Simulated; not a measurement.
# CoTiF6, PBE +U: a self-consistent calculation at fixed positions

Program: an electronic-structure code (development build), plane waves with its own PAW datasets. The cell is a known structure type with other elements put in, at an estimated volume. It was generated, and needn't be a real material.

## Input

Lengths are in Å, energies in eV and positions fractional. Keys for the starting density, mixing and convergence are left out.

```yaml
crystal:
  lattice:
    - [5.449665, 0.0, 0.0]
    - [-2.724833, 4.719554, 0.0]
    - [-2.724833, 1.573185, 4.646742]
  atoms:
    - { symbol: Co, position: [0.0, 0.0, 0.0], spin: 3, spin_axis: [-0.48556, 0.28034, 0.82804] }
    - { symbol: Ti, position: [0.5, 0.5, 0.5], spin: -1, spin_axis: [-0.48556, 0.28034, 0.82804] }
    - { symbol: F, position: [0.168, 0.249, 0.252] }
    - { symbol: F, position: [0.751, 0.667, 0.252] }
    - { symbol: F, position: [0.333, 0.832, 0.252] }
    - { symbol: F, position: [0.832, 0.751, 0.748] }
    - { symbol: F, position: [0.249, 0.333, 0.748] }
    - { symbol: F, position: [0.667, 0.168, 0.748] }
kpoints:
  mp_grid: { grid: [4, 4, 4], shift: [0.0, 0.0, 0.0] }
magnetization:
  noncollinear: true
  spin_orbit: false
scf:
  occupations: { method: fermi_dirac }
hamiltonian:
  pseudopotentials: { kind: paw }
  xc: pbe
  hubbard:
    projectors: all-electron-ortho-atomic
    sites: [{ species: Ti, l: d, u_eff: 5.18 }]
basis:
  ecutwfc: 420
```

## Result

- Free energy: -12477.1683 eV per cell, -1559.6460 eV per atom (its zero depends on the PAW datasets)
- Energy extrapolated to zero smearing: -12477.1435 eV per cell
- Valence electrons: 71
- k-points at the start of the run: 36
- Spin: spinor wavefunctions
- Total spin moment of the cell: about (-1.5, 0.8, 2.5) μB

Electrons near each atom are the smooth valence density's integral over a sphere (radii in Å: Co 1.39, Ti 1.40, F 0.96). The spheres may overlap, only waves up to 11 Å⁻¹ are summed, and the values aren't ionic charges. The spin moments are the program's own, under a smooth weight round each atom that overlaps its neighbours', so an atom can show some of a neighbour's spin and they needn't add up to the total.

| Atom | Electrons | Spin moment (x, y, z), μB |
|---|---|---|
| Co 1 | 16.48 | -1.27, 0.74, 2.17 |
| Ti 2 | 11.01 | 0.00, 0.00, 0.01 |
| F 3 | 6.71 | -0.06, 0.04, 0.10 |
| F 4 | 6.71 | -0.06, 0.04, 0.10 |
| F 5 | 6.71 | -0.06, 0.04, 0.10 |
| F 6 | 6.71 | -0.06, 0.04, 0.10 |
| F 7 | 6.71 | -0.06, 0.04, 0.10 |
| F 8 | 6.71 | -0.06, 0.04, 0.10 |

Eigenvalues of the Hubbard occupation matrices (spin and orbital together):

- Ti 2 3d: 0.12 0.12 0.12 0.14 0.14 0.14 0.23 0.23 0.26 0.26

Long-wave Fourier components of the smooth valence density, as its integral over the cell times exp(-iG·r), in electrons:

| h k l | d, Å | Re | Im |
|---|---|---|---|
| 0 0 1 | 4.647 | 5.02 | 0.00 |
| 0 1 0 | 4.470 | 5.50 | 0.00 |
| 1 -1 -1 | 4.470 | 5.50 | 0.00 |
| 1 0 0 | 4.470 | 5.50 | 0.00 |
| 0 1 1 | 3.908 | 30.8 | 0.00 |
| 1 -1 0 | 3.908 | 30.8 | 0.00 |
| 1 0 -1 | 3.908 | 30.8 | 0.00 |
| 0 1 -1 | 2.804 | 10.8 | 0.00 |
| 1 -1 -2 | 2.804 | 10.8 | 0.00 |
| 1 0 1 | 2.804 | 10.8 | 0.00 |
| 1 -2 -1 | 2.725 | 5.49 | 0.00 |
| 1 1 0 | 2.725 | 5.49 | 0.00 |
| 2 -1 -1 | 2.725 | 5.49 | 0.00 |
| 0 1 2 | 2.401 | 5.04 | 0.00 |

This state isn't known to be the ground state.
